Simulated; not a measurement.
# Ru6Pb4As2, a composed functional: a self-consistent calculation at fixed positions

Program: an electronic-structure code (development build), plane waves with its own PAW datasets. The cell is a known structure type with other elements put in, then strained and with its atoms displaced. It was generated, and needn't be a real material.

## Input

Lengths are in Å, energies in eV and positions fractional. Keys for the starting density, mixing and convergence are left out.

```yaml
crystal:
  lattice:
    - [5.929378, 3.330291, 0.08455]
    - [6.065715, -3.565905, 0.05113]
    - [-0.066461, -0.028291, -5.763465]
  atoms:
    - { symbol: Ru, position: [0.958878, 0.026766, 0.013601] }
    - { symbol: Ru, position: [0.002693, 0.004209, 0.50851] }
    - { symbol: Pb, position: [0.615773, 0.035665, 0.631137] }
    - { symbol: Pb, position: [0.319796, 0.01325, 0.194465] }
    - { symbol: Pb, position: [0.006917, 0.390165, 0.675915] }
    - { symbol: Pb, position: [0.010787, 0.655528, 0.177286] }
    - { symbol: As, position: [0.289532, 0.701762, 0.767978] }
    - { symbol: As, position: [0.723078, 0.286298, 0.285901] }
    - { symbol: Ru, position: [0.395821, 0.360763, 0.006283] }
    - { symbol: Ru, position: [0.54875, 0.650464, 0.502967] }
    - { symbol: Ru, position: [0.710122, 0.559431, 0.998995] }
    - { symbol: Ru, position: [0.311843, 0.448703, 0.462656] }
kpoints:
  mp_grid: { grid: [3, 3, 3], shift: [0.0, 0.5, 0.5] }
magnetization:
  spin_polarized: false
scf:
  occupations: { method: fermi_dirac }
  lower_state_search: "off"
hamiltonian:
  pseudopotentials: { kind: paw }
  xc: { exchange: r2scan, correlation: pbesol }
basis:
  ecutwfc: 500
```

## Result

- Free energy: -92867.4028 eV per cell, -7738.9502 eV per atom (its zero depends on the PAW datasets)
- Energy extrapolated to zero smearing: -92867.2012 eV per cell
- Valence electrons: 182
- k-points at the start of the run: 14
- Spin: not polarised

Electrons near each atom are the smooth valence density's integral over a sphere (radii in Å: Ru 1.40, Pb 1.40, As 1.40). The spheres may overlap, only waves up to 11 Å⁻¹ are summed, and the values aren't ionic charges.

| Atom | Electrons |
|---|---|
| Ru 1 | 15.25 |
| Ru 2 | 15.30 |
| Pb 3 | 12.09 |
| Pb 4 | 12.10 |
| Pb 5 | 12.18 |
| Pb 6 | 12.37 |
| As 7 | 14.59 |
| As 8 | 14.68 |
| Ru 9 | 15.15 |
| Ru 10 | 15.26 |
| Ru 11 | 15.09 |
| Ru 12 | 15.46 |

Long-wave Fourier components of the smooth valence density, as its integral over the cell times exp(-iG·r), in electrons:

| h k l | d, Å | Re | Im |
|---|---|---|---|
| 0 1 0 | 6.080 | -15.2 | -3.02 |
| 1 1 0 | 5.993 | 31.0 | 3.81 |
| 1 0 0 | 5.875 | -1.53 | -4.19 |
| 0 0 1 | 5.762 | -5.06 | -6.04 |
| 1 1 -1 | 4.202 | -4.97 | 2.18 |
| 0 1 -1 | 4.187 | 7.58 | 1.24 |
| 0 1 1 | 4.177 | -13.5 | -3.78 |
| 1 0 -1 | 4.156 | -0.20 | 5.17 |
| 1 1 1 | 4.106 | -1.99 | -2.74 |
| 1 0 1 | 4.073 | 13.3 | 1.91 |
| 1 2 0 | 3.517 | 27.6 | 0.13 |
| 1 -1 0 | 3.446 | 12.1 | 4.77 |
| 2 1 0 | 3.399 | 27.6 | 3.07 |
| 0 2 0 | 3.040 | 24.9 | -9.63 |

This state isn't known to be the ground state.
